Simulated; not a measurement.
# Mg2I2Ge2, a composed functional: a self-consistent calculation at fixed positions

Program: an electronic-structure code (development build), plane waves with its own PAW datasets. The cell is a known structure type with other elements put in, at an estimated volume. It was generated, and needn't be a real material.

## Input

Lengths are in Å, energies in eV and positions fractional. Keys for the starting density, mixing and convergence are left out.

```yaml
crystal:
  lattice:
    - [4.638597, 0.0, 0.0]
    - [0.0, 4.638597, 0.0]
    - [0.0, 0.0, 7.66662]
  atoms:
    - { symbol: Mg, position: [0.0, 0.5, 0.165] }
    - { symbol: Mg, position: [0.5, 0.0, 0.835] }
    - { symbol: I, position: [0.0, 0.0, 0.0] }
    - { symbol: I, position: [0.5, 0.5, 0.0] }
    - { symbol: Ge, position: [0.0, 0.5, 0.742] }
    - { symbol: Ge, position: [0.5, 0.0, 0.258] }
kpoints:
  mp_grid: { grid: [2, 2, 1], shift: [0, 0, 0] }
magnetization:
  spin_polarized: false
scf:
  occupations: { method: fermi_dirac }
hamiltonian:
  pseudopotentials: { kind: paw }
  xc:
    exchange: pbe
    correlation: pbe
    exx: { coeff: 0.383, omega: 0.286 }
total_charge: 1
basis:
  ecutwfc: 420
```

## Result

The hybrid ran on the mesh above. Its free energy and density were then corrected to a 4×4×3 mesh, by adding the change that a PBE run showed between the two meshes.

- Free energy: -27482.5592 eV per cell, -4580.4265 eV per atom (its zero depends on the PAW datasets)
- Valence electrons: 81
- k-points at the start of the run: 3
- Spin: not polarised

Electrons near each atom are the smooth valence density's integral over a sphere (radii in Å: Mg 1.40, I 1.40, Ge 1.40). The spheres may overlap, only waves up to 11 Å⁻¹ are summed, and the values aren't ionic charges.

| Atom | Electrons |
|---|---|
| Mg 1 | 9.09 |
| Mg 2 | 9.09 |
| I 3 | 15.35 |
| I 4 | 15.35 |
| Ge 5 | 12.40 |
| Ge 6 | 12.40 |

Long-wave Fourier components of the smooth valence density, as its integral over the cell times exp(-iG·r), in electrons:

| h k l | d, Å | Re | Im |
|---|---|---|---|
| 0 0 1 | 7.667 | 38.9 | 0.00 |
| 0 1 1 | 3.969 | 0.00 | -8.33 |
| 0 1 -1 | 3.969 | 0.00 | 8.33 |
| 1 0 1 | 3.969 | 0.00 | 8.33 |
| 1 0 -1 | 3.969 | 0.00 | -8.33 |
| 0 0 2 | 3.833 | -4.58 | 0.00 |
| 1 1 0 | 3.280 | -12.9 | 0.00 |
| 1 -1 0 | 3.280 | -12.9 | 0.00 |
| 1 1 1 | 3.016 | 13.8 | 0.00 |
| 1 1 -1 | 3.016 | 13.8 | 0.00 |
| 1 -1 1 | 3.016 | 13.8 | 0.00 |
| 1 -1 -1 | 3.016 | 13.8 | 0.00 |
| 0 1 2 | 2.955 | 0.00 | 14.2 |
| 0 1 -2 | 2.955 | 0.00 | -14.2 |

This state isn't known to be the ground state.
